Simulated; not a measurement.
# CaRu, a composed functional: a self-consistent calculation at fixed positions

Program: an electronic-structure code (development build), plane waves with its own PAW datasets. The cell is a known structure type with other elements put in, then strained and with its atoms displaced. It was generated, and needn't be a real material.

## Input

Lengths are in Å, energies in eV and positions fractional. Keys for the starting density, mixing and convergence are left out.

```yaml
crystal:
  lattice:
    - [-0.047939, 2.528373, 2.577382]
    - [2.432594, 0.032049, 2.497394]
    - [2.475028, 2.49082, -0.010385]
  atoms:
    - { symbol: Ca, position: [0.008117, 0.010724, 0.977559] }
    - { symbol: Ru, position: [0.492664, 0.494336, 0.502433], spin: 2.0 }
kpoints:
  mp_grid: { grid: [6, 6, 6], shift: [0.0, 0.5, 0.5] }
magnetization:
  spin_polarized: true
scf:
  occupations: { method: gaussian, width: 0.0539 }
hamiltonian:
  pseudopotentials: { kind: paw }
  xc:
    exchange: { pbe: { weight: 1.0, kappa: 0.789, mu: 0.1567 } }
    correlation: { pbe: 1.0 }
basis:
  ecutwfc: 420
```

## Result

- Free energy: -7629.1871 eV per cell, -3814.5935 eV per atom (its zero depends on the PAW datasets)
- Energy extrapolated to zero smearing: -7629.1857 eV per cell
- Valence electrons: 26
- k-points at the start of the run: 108
- Spin: collinear
- Total spin moment of the cell: about 0.6 μB

Electrons near each atom are the smooth valence density's integral over a sphere (radii in Å: Ca 1.40, Ru 1.40). The spheres may overlap, only waves up to 11 Å⁻¹ are summed, and the values aren't ionic charges. The spin moments are the program's own, from other spheres that don't overlap.

| Atom | Electrons | Spin moment, μB |
|---|---|---|
| Ca 1 | 9.46 | 0.00 |
| Ru 2 | 15.38 | 0.54 |

Long-wave Fourier components of the smooth valence density, as its integral over the cell times exp(-iG·r), in electrons:

| h k l | d, Å | Re | Im |
|---|---|---|---|
| 1 0 0 | 2.954 | -3.97 | -0.73 |
| 0 0 1 | 2.897 | -3.96 | 0.92 |
| 1 1 1 | 2.881 | -3.87 | -0.50 |
| 0 1 0 | 2.833 | -3.83 | -0.69 |
| 1 1 0 | 2.541 | 13.0 | 0.10 |
| 1 0 1 | 2.493 | 12.7 | 0.67 |
| 0 1 1 | 2.477 | 12.6 | 0.50 |
| 1 0 -1 | 1.806 | 7.80 | -0.27 |
| 2 1 1 | 1.804 | 7.82 | 0.46 |
| 1 -1 0 | 1.758 | 7.46 | 0.10 |
| 1 1 2 | 1.756 | 7.40 | 0.70 |
| 0 1 -1 | 1.755 | 7.39 | -0.35 |
| 1 2 1 | 1.742 | 7.33 | 0.34 |
| 2 1 0 | 1.554 | -1.25 | -0.81 |

This state isn't known to be the ground state.
